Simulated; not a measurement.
# Dy2Cs2Cd2Se6, r2SCAN: a self-consistent calculation at fixed positions

Program: an electronic-structure code (development build), plane waves with its own PAW datasets. The cell matches entry 4313794 of the Crystallography Open Database, at 0.981 times its volume per atom.

## Input

Lengths are in Å, energies in eV and positions fractional. Keys for the starting density, mixing and convergence are left out.

```yaml
crystal:
  lattice:
    - [4.214165, 0.0, 0.0]
    - [2.107083, -7.861958, 0.0]
    - [0.0, 0.0, -11.010337]
  atoms:
    - { symbol: Dy, position: [0.0, 0.0, 0.0] }
    - { symbol: Dy, position: [0.0, 0.0, 0.5] }
    - { symbol: Cs, position: [0.74261, 0.51478, 0.75] }
    - { symbol: Cs, position: [0.25739, 0.48522, 0.25] }
    - { symbol: Cd, position: [0.45829, 0.08342, 0.75] }
    - { symbol: Cd, position: [0.54171, 0.91658, 0.25] }
    - { symbol: Se, position: [0.3798, 0.2404, 0.95469] }
    - { symbol: Se, position: [0.6202, 0.7596, 0.45469] }
    - { symbol: Se, position: [0.6202, 0.7596, 0.04531] }
    - { symbol: Se, position: [0.3798, 0.2404, 0.54531] }
    - { symbol: Se, position: [0.05976, 0.88048, 0.75] }
    - { symbol: Se, position: [0.94024, 0.11952, 0.25] }
kpoints:
  mp_grid: { grid: [5, 3, 2], shift: [0.0, 0.0, 0.0] }
magnetization:
  spin_polarized: false
scf:
  occupations: { method: fermi_dirac, width: 0.089 }
  lower_state_search: standard
hamiltonian:
  pseudopotentials: { kind: paw }
  xc: r2scan
basis:
  ecutwfc: 500
```

## Result

- Free energy: -82022.4097 eV per cell, -6835.2008 eV per atom (its zero depends on the PAW datasets)
- Energy extrapolated to zero smearing: -82022.1862 eV per cell
- Valence electrons: 194
- k-points at the start of the run: 16
- Spin: not polarised

Electrons near each atom are the smooth valence density's integral over a sphere (radii in Å: Dy 1.40, Cs 1.40, Cd 1.40, Se 1.40). The spheres may overlap, only waves up to 11 Å⁻¹ are summed, and the values aren't ionic charges.

| Atom | Electrons |
|---|---|
| Dy 1 | 17.76 |
| Dy 2 | 17.76 |
| Cs 3 | 6.70 |
| Cs 4 | 6.70 |
| Cd 5 | 18.89 |
| Cd 6 | 18.89 |
| Se 7 | 15.11 |
| Se 8 | 15.11 |
| Se 9 | 15.11 |
| Se 10 | 15.11 |
| Se 11 | 15.17 |
| Se 12 | 15.17 |

Long-wave Fourier components of the smooth valence density, as its integral over the cell times exp(-iG·r), in electrons:

| h k l | d, Å | Re | Im |
|---|---|---|---|
| 0 1 0 | 7.862 | 79.7 | 0.00 |
| 0 1 1 | 6.398 | 13.3 | 0.00 |
| 0 1 -1 | 6.398 | -13.3 | 0.00 |
| 0 0 2 | 5.505 | 6.03 | 0.00 |
| 0 1 2 | 4.510 | -3.41 | 0.00 |
| 0 1 -2 | 4.510 | -3.41 | 0.00 |
| 1 0 0 | 4.071 | -14.6 | 0.00 |
| 1 1 0 | 4.071 | -14.6 | 0.00 |
| 0 2 0 | 3.931 | 5.30 | 0.00 |
| 1 0 1 | 3.818 | 18.0 | 0.00 |
| 1 0 -1 | 3.818 | -18.0 | 0.00 |
| 1 1 1 | 3.818 | -18.0 | 0.00 |
| 1 1 -1 | 3.818 | 18.0 | 0.00 |
| 0 2 1 | 3.702 | 4.82 | 0.00 |

This state isn't known to be the ground state.
